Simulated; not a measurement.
# Te2CrCu, LDA with spin-orbit coupling: a self-consistent calculation at fixed positions

Program: an electronic-structure code (development build), plane waves with its own PAW datasets. The cell is a known structure type with other elements put in, at an estimated volume. It was generated, and needn't be a real material.

## Input

Lengths are in Å, energies in eV and positions fractional. Keys for the starting density, mixing and convergence are left out.

```yaml
crystal:
  lattice:
    - [3.920967, 0.0, 0.0]
    - [-1.960484, 3.395658, 0.0]
    - [-1.960484, 1.131886, 6.88694]
  atoms:
    - { symbol: Te, position: [0.261, 0.739, 0.783] }
    - { symbol: Cr, position: [0.0, 0.0, 0.0] }
    - { symbol: Cu, position: [0.144, 0.856, 0.432] }
    - { symbol: Te, position: [0.739, 0.261, 0.217] }
kpoints:
  mp_grid: { grid: [5, 5, 3], shift: [0.0, 0.0, 0.5] }
magnetization:
  noncollinear: true
  spin_orbit: true
scf:
  occupations: { method: fermi_dirac }
hamiltonian:
  pseudopotentials: { kind: paw_fr }
  xc: lda
basis:
  ecutwfc: 420
```

## Result

- Free energy: -23537.8539 eV per cell, -5884.4635 eV per atom (its zero depends on the PAW datasets)
- Energy extrapolated to zero smearing: -23537.7477 eV per cell
- Valence electrons: 65
- k-points at the start of the run: 24
- Spin: spinor wavefunctions, with every site's spin moment under 0.01 μB

Electrons near each atom are the smooth valence density's integral over a sphere (radii in Å: Te 1.40, Cr 1.40, Cu 1.40). The spheres may overlap, only waves up to 11 Å⁻¹ are summed, and the values aren't ionic charges.

| Atom | Electrons |
|---|---|
| Te 1 | 14.20 |
| Cr 2 | 13.31 |
| Cu 3 | 18.49 |
| Te 4 | 14.22 |

Long-wave Fourier components of the smooth valence density, as its integral over the cell times exp(-iG·r), in electrons:

| h k l | d, Å | Re | Im |
|---|---|---|---|
| 0 0 1 | 6.887 | 2.34 | -7.39 |
| 0 0 2 | 3.443 | 1.17 | 11.6 |
| 1 -1 -1 | 3.351 | 18.1 | 12.0 |
| 0 1 0 | 3.351 | 18.1 | 12.0 |
| 1 0 0 | 3.351 | 18.1 | -12.0 |
| 1 -1 0 | 3.226 | -13.5 | -14.6 |
| 1 0 -1 | 3.226 | -13.5 | 14.6 |
| 0 1 1 | 3.226 | -13.5 | -14.6 |
| 1 -1 -2 | 2.837 | 13.5 | -6.52 |
| 1 0 1 | 2.837 | 13.5 | 6.52 |
| 0 1 -1 | 2.837 | 13.5 | -6.52 |
| 1 0 -2 | 2.623 | 0.34 | -13.4 |
| 1 -1 1 | 2.623 | 0.34 | 13.4 |
| 0 1 2 | 2.623 | 0.34 | 13.4 |

A later search on this cell and these settings reached a lower state, so the state above isn't the ground state.
